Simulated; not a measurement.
# Sb6Y, a composed functional: a self-consistent calculation at fixed positions

Program: an electronic-structure code (development build), plane waves with its own PAW datasets. The system is an isolated atom, molecule or cluster in a periodic box.

## Input

Lengths are in Å, energies in eV and positions fractional. Keys for the starting density, mixing and convergence are left out.

```yaml
crystal:
  lattice:
    - [15.499106, 0.0, 0.0]
    - [0.0, 15.499106, 0.0]
    - [0.0, 0.0, 15.499106]
  atoms:
    - { symbol: Sb, position: [0.528861072, 0.458123151, 0.316647308] }
    - { symbol: Sb, position: [0.458123151, 0.316647308, 0.528861072] }
    - { symbol: Sb, position: [0.316647308, 0.528861072, 0.458123151] }
    - { symbol: "Y", position: [0.5, 0.5, 0.5] }
    - { symbol: Sb, position: [0.670336915, 0.458123151, 0.599598993] }
    - { symbol: Sb, position: [0.599598993, 0.670336915, 0.458123151] }
    - { symbol: Sb, position: [0.458123151, 0.599598993, 0.670336915] }
kpoints:
  mp_grid: { grid: [1, 1, 1], shift: [0, 0, 0] }
magnetization:
  spin_polarized: false
scf:
  occupations: { method: fermi_dirac }
hamiltonian:
  pseudopotentials: { kind: paw }
  xc: { exchange: pbe, correlation: pbe, exx: { coeff: 0.408 } }
basis:
  ecutwfc: 420
```

## Result

- Free energy: -42780.0536 eV per cell, -6111.4362 eV per atom (its zero depends on the PAW datasets)
- Valence electrons: 101
- Spin: not polarised

Electrons near each atom are the smooth valence density's integral over a sphere (radii in Å: Sb 1.40, Y 1.40). The spheres may overlap, only waves up to 11 Å⁻¹ are summed, and the values aren't ionic charges.

| Atom | Electrons |
|---|---|
| Sb 1 | 12.82 |
| Sb 2 | 12.82 |
| Sb 3 | 12.82 |
| Y 4 | 8.89 |
| Sb 5 | 12.77 |
| Sb 6 | 12.77 |
| Sb 7 | 12.77 |

Long-wave Fourier components of the smooth valence density, as its integral over the cell times exp(-iG·r), in electrons:

| h k l | d, Å | Re | Im |
|---|---|---|---|
| 0 0 1 | 15.499 | -78.0 | 3.05 |
| 0 1 0 | 15.499 | -78.0 | 3.05 |
| 1 0 0 | 15.499 | -78.0 | 3.05 |
| 0 1 1 | 10.960 | 56.1 | -2.47 |
| 0 1 -1 | 10.960 | 60.8 | -0.02 |
| 1 0 1 | 10.960 | 56.1 | -2.47 |
| 1 0 -1 | 10.960 | 60.8 | 0.02 |
| 1 1 0 | 10.960 | 56.1 | -2.47 |
| 1 -1 0 | 10.960 | 60.8 | -0.02 |
| 1 1 1 | 8.948 | -29.3 | 1.85 |
| 1 1 -1 | 8.948 | -45.9 | -4.36 |
| 1 -1 1 | 8.948 | -45.9 | -4.36 |
| 1 -1 -1 | 8.948 | -45.9 | 4.36 |
| 0 0 2 | 7.750 | 33.7 | -5.36 |

This state isn't known to be the ground state.
